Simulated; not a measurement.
# Pb4I4F4, r2SCAN: a self-consistent calculation at fixed positions

Program: an electronic-structure code (development build), plane waves with its own PAW datasets. The cell is a slab in vacuum. It was generated, and needn't be a real material.

## Input

Lengths are in Å, energies in eV and positions fractional. Keys for the starting density, mixing and convergence are left out.

```yaml
crystal:
  lattice:
    - [9.174716, 0.0, 0.0]
    - [0.16293, 4.253731, 0.0]
    - [0.0, 0.0, 23.30119148]
  atoms:
    - { symbol: Pb, position: [0.160888, 0.201129, 0.45479309] }
    - { symbol: Pb, position: [0.173341, 0.198825, 0.62784492] }
    - { symbol: Pb, position: [0.842347, 0.774093, 0.36478821] }
    - { symbol: Pb, position: [0.864151, 0.700949, 0.53909379] }
    - { symbol: I, position: [0.649374, 0.261735, 0.45200454] }
    - { symbol: I, position: [0.682758, 0.210124, 0.63521179] }
    - { symbol: I, position: [0.337496, 0.738578, 0.37154573] }
    - { symbol: I, position: [0.352414, 0.774226, 0.53145808] }
    - { symbol: F, position: [0.997674, 0.734257, 0.45297235] }
    - { symbol: F, position: [0.020194, 0.749247, 0.62757853] }
    - { symbol: F, position: [0.990388, 0.220921, 0.36486886] }
    - { symbol: F, position: [0.010384, 0.251615, 0.54684029] }
kpoints:
  mp_grid: { grid: [2, 4, 1], shift: [0.5, 0.0, 0.0] }
magnetization:
  spin_polarized: false
scf:
  occupations: { method: fermi_dirac }
  lower_state_search: "off"
hamiltonian:
  pseudopotentials: { kind: paw }
  xc: r2scan
efield:
  axis: 3
  dipole_correction: true
basis:
  ecutwfc: 500
```

## Result

- Free energy: -81040.0740 eV per cell, -6753.3395 eV per atom (its zero depends on the PAW datasets)
- Energy extrapolated to zero smearing: -81040.0725 eV per cell
- Valence electrons: 152
- k-points at the start of the run: 4
- Spin: not polarised

Electrons near each atom are the smooth valence density's integral over a sphere (radii in Å: Pb 1.40, I 1.40, F 0.96). The spheres may overlap, only waves up to 11 Å⁻¹ are summed, and the values aren't ionic charges.

| Atom | Electrons |
|---|---|
| Pb 1 | 11.79 |
| Pb 2 | 11.68 |
| Pb 3 | 11.69 |
| Pb 4 | 11.78 |
| I 5 | 15.06 |
| I 6 | 15.06 |
| I 7 | 15.09 |
| I 8 | 15.09 |
| F 9 | 6.71 |
| F 10 | 6.67 |
| F 11 | 6.68 |
| F 12 | 6.72 |

Long-wave Fourier components of the smooth valence density, as the integral over the cell of the density times exp(-iG·r), in electrons:

| h k l | d, Å | Re | Im |
|---|---|---|---|
| 0 0 1 | 23.301 | -123 | -2.37 |
| 0 0 2 | 11.651 | 56.8 | 3.84 |
| 1 0 0 | 9.168 | 21.3 | -1.48 |
| 1 0 1 | 8.531 | -20.2 | 3.33 |
| 1 0 -1 | 8.531 | -13.9 | 1.56 |
| 0 0 3 | 7.767 | 6.46 | -4.05 |
| 1 0 2 | 7.205 | 9.96 | -6.82 |
| 1 0 -2 | 7.205 | 3.60 | -1.54 |
| 1 0 3 | 5.926 | 3.76 | 9.23 |
| 1 0 -3 | 5.926 | 2.92 | -0.28 |
| 0 0 4 | 5.825 | -32.7 | 3.27 |
| 1 0 4 | 4.917 | -13.3 | -8.04 |
| 1 0 -4 | 4.917 | -2.61 | 2.95 |
| 0 0 5 | 4.660 | 18.4 | -2.08 |

This state isn't known to be the ground state.
